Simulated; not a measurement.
# SrGa, PBE: a self-consistent calculation at fixed positions

Program: an electronic-structure code (development build), plane waves with its own PAW datasets. The cell is a known structure type with other elements put in, then strained and with its atoms displaced. It was generated, and needn't be a real material.

## Input

Lengths are in Å, energies in eV and positions fractional. Keys for the starting density, mixing and convergence are left out.

```yaml
crystal:
  lattice:
    - [-0.023432, 2.975998, 3.006747]
    - [2.976251, -0.0198, 3.003115]
    - [2.990511, 2.986626, -0.03406]
  atoms:
    - { symbol: Sr, position: [0.983977, 0.011877, 0.02335] }
    - { symbol: Ga, position: [0.499235, 0.4865, 0.507291] }
kpoints:
  mp_grid: { grid: [5, 5, 5], shift: [0.0, 0.5, 0.5] }
magnetization:
  spin_polarized: false
scf:
  occupations: { method: fermi_dirac }
  lower_state_search: "off"
hamiltonian:
  pseudopotentials: { kind: paw }
  xc: pbe
basis:
  ecutwfc: 420
```

## Result

- Free energy: -7326.8696 eV per cell, -3663.4348 eV per atom (its zero depends on the PAW datasets)
- Energy extrapolated to zero smearing: -7326.8362 eV per cell
- Valence electrons: 23
- k-points at the start of the run: 63
- Spin: not polarised

Electrons near each atom are the smooth valence density's integral over a sphere (radii in Å: Sr 1.40, Ga 1.40). The spheres may overlap, only waves up to 11 Å⁻¹ are summed, and the values aren't ionic charges.

| Atom | Electrons |
|---|---|
| Sr 1 | 8.15 |
| Ga 2 | 11.98 |

Long-wave Fourier components of the smooth valence density, as its integral over the cell times exp(-iG·r), in electrons:

| h k l | d, Å | Re | Im |
|---|---|---|---|
| 0 0 1 | 3.490 | -4.40 | -0.35 |
| 1 0 0 | 3.473 | -4.38 | 0.50 |
| 0 1 0 | 3.468 | -4.33 | -1.24 |
| 1 1 1 | 3.438 | -4.39 | -1.08 |
| 1 1 0 | 3.022 | 13.6 | 0.94 |
| 0 1 1 | 2.995 | 13.5 | -0.63 |
| 1 0 1 | 2.991 | 13.6 | -0.58 |
| 1 0 -1 | 2.141 | 9.94 | 1.04 |
| 0 1 -1 | 2.137 | 9.93 | 1.14 |
| 1 -1 0 | 2.120 | 9.86 | -0.11 |
| 2 1 1 | 2.115 | 9.88 | 0.30 |
| 1 2 1 | 2.114 | 9.80 | 0.41 |
| 1 1 2 | 2.113 | 9.80 | -0.72 |
| 1 1 -1 | 1.830 | -4.57 | -0.55 |

This state isn't known to be the ground state.
